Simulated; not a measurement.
# Ba3Cd2As4, PBE: a self-consistent calculation at fixed positions

Program: an electronic-structure code (development build), plane waves with its own PAW datasets. The cell is disordered. It was generated, and needn't be a real material.

## Input

Lengths are in Å, energies in eV and positions fractional. Keys for the starting density, mixing and convergence are left out.

```yaml
crystal:
  lattice:
    - [5.638427, -0.04607, -0.744918]
    - [-0.434505, 7.181224, -0.79826]
    - [0.093286, -0.461886, 6.968078]
  atoms:
    - { symbol: Ba, position: [0.122081, 0.676935, 0.821384] }
    - { symbol: Ba, position: [0.563932, 0.294037, 0.813517] }
    - { symbol: Ba, position: [0.391116, 0.444255, 0.323237] }
    - { symbol: Cd, position: [0.353756, 0.928109, 0.296468] }
    - { symbol: Cd, position: [0.952158, 0.107634, 0.118506] }
    - { symbol: As, position: [0.910892, 0.652497, 0.353751] }
    - { symbol: As, position: [0.79779, 0.980281, 0.524291] }
    - { symbol: As, position: [0.906742, 0.326537, 0.481862] }
    - { symbol: As, position: [0.659482, 0.77407, 0.036643] }
kpoints:
  mp_grid: { grid: [3, 3, 3], shift: [0.0, 0.0, 0.5] }
magnetization:
  spin_polarized: false
scf:
  occupations: { method: fermi_dirac }
  lower_state_search: "off"
hamiltonian:
  pseudopotentials: { kind: paw }
  xc: pbe
basis:
  ecutwfc: 420
```

## Result

- Free energy: -53785.0579 eV per cell, -5976.1175 eV per atom (its zero depends on the PAW datasets)
- Energy extrapolated to zero smearing: -53784.9652 eV per cell
- Valence electrons: 130
- k-points at the start of the run: 14
- Spin: not polarised

Electrons near each atom are the smooth valence density's integral over a sphere (radii in Å: Ba 1.40, Cd 1.40, As 1.40). The spheres may overlap, only waves up to 11 Å⁻¹ are summed, and the values aren't ionic charges.

| Atom | Electrons |
|---|---|
| Ba 1 | 7.40 |
| Ba 2 | 7.38 |
| Ba 3 | 7.44 |
| Cd 4 | 18.71 |
| Cd 5 | 18.74 |
| As 6 | 13.97 |
| As 7 | 13.91 |
| As 8 | 14.08 |
| As 9 | 13.95 |

Long-wave Fourier components of the smooth valence density, as its integral over the cell times exp(-iG·r), in electrons:

| h k l | d, Å | Re | Im |
|---|---|---|---|
| 0 1 0 | 7.105 | 19.3 | 7.72 |
| 0 0 1 | 6.817 | -11.0 | -36.3 |
| 1 0 0 | 5.633 | 18.5 | 22.8 |
| 0 1 -1 | 5.446 | -2.11 | 21.8 |
| 1 0 -1 | 4.645 | -5.78 | 1.34 |
| 1 -1 0 | 4.585 | -3.29 | 13.6 |
| 0 1 1 | 4.521 | 13.5 | -7.42 |
| 1 1 0 | 4.260 | 0.93 | -8.00 |
| 1 0 1 | 4.092 | -14.6 | -9.54 |
| 1 1 -1 | 4.006 | 28.8 | -11.7 |
| 1 -1 1 | 3.830 | 21.3 | 5.54 |
| 1 -1 -1 | 3.780 | 19.4 | 7.66 |
| 0 2 0 | 3.552 | -0.65 | 3.48 |
| 0 2 -1 | 3.419 | -14.4 | -6.18 |

This state isn't known to be the ground state.
